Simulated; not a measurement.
# PRbF6, PBE: a self-consistent calculation at fixed positions

Program: an electronic-structure code (development build), plane waves with its own PAW datasets. The cell is a known structure type with other elements put in, at an estimated volume. It was generated, and needn't be a real material.

## Input

Lengths are in Å, energies in eV and positions fractional. Keys for the starting density, mixing and convergence are left out.

```yaml
crystal:
  lattice:
    - [3.663109, 2.114895, 2.498125]
    - [-3.663109, 2.114895, 2.498125]
    - [0.0, -4.229799, 2.498125]
  atoms:
    - { symbol: P, position: [0.0, 0.0, 0.0] }
    - { symbol: Rb, position: [0.5, 0.5, 0.5] }
    - { symbol: F, position: [0.716, 0.789, 0.103] }
    - { symbol: F, position: [0.103, 0.716, 0.789] }
    - { symbol: F, position: [0.789, 0.103, 0.716] }
    - { symbol: F, position: [0.284, 0.211, 0.897] }
    - { symbol: F, position: [0.897, 0.284, 0.211] }
    - { symbol: F, position: [0.211, 0.897, 0.284] }
kpoints:
  mp_grid: { grid: [4, 4, 4], shift: [0.0, 0.0, 0.0] }
magnetization:
  spin_polarized: false
scf:
  occupations: { method: fermi_dirac }
  lower_state_search: "off"
hamiltonian:
  pseudopotentials: { kind: paw }
  xc: pbe
basis:
  ecutwfc: 420
```

## Result

- Free energy: -8876.6691 eV per cell, -1109.5836 eV per atom (its zero depends on the PAW datasets)
- Energy extrapolated to zero smearing: -8876.6691 eV per cell
- Valence electrons: 56
- k-points at the start of the run: 14
- Spin: not polarised

Electrons near each atom are the smooth valence density's integral over a sphere (radii in Å: P 1.39, Rb 1.40, F 0.96). The spheres may overlap, only waves up to 11 Å⁻¹ are summed, and the values aren't ionic charges.

| Atom | Electrons |
|---|---|
| P 1 | 6.55 |
| Rb 2 | 7.47 |
| F 3 | 6.68 |
| F 4 | 6.68 |
| F 5 | 6.68 |
| F 6 | 6.68 |
| F 7 | 6.68 |
| F 8 | 6.68 |

Long-wave Fourier components of the smooth valence density, as the integral over the cell of the density times exp(-iG·r), in electrons:

| h k l | d, Å | Re | Im |
|---|---|---|---|
| 1 0 0 | 4.842 | 7.10 | 0.00 |
| 0 0 1 | 4.842 | 7.10 | 0.00 |
| 0 1 0 | 4.842 | 7.10 | 0.00 |
| 0 1 -1 | 3.663 | 4.16 | 0.00 |
| 1 0 -1 | 3.663 | 4.16 | 0.00 |
| 1 -1 0 | 3.663 | 4.16 | 0.00 |
| 1 0 1 | 3.227 | 8.36 | 0.00 |
| 1 1 0 | 3.227 | 8.36 | 0.00 |
| 0 1 1 | 3.227 | 8.36 | 0.00 |
| 1 1 -1 | 2.921 | 3.72 | 0.00 |
| 1 -1 1 | 2.921 | 3.72 | 0.00 |
| 1 -1 -1 | 2.921 | 3.72 | 0.00 |
| 1 1 1 | 2.498 | -24.9 | 0.00 |
| 2 0 0 | 2.421 | -10.7 | 0.00 |

This state isn't known to be the ground state.
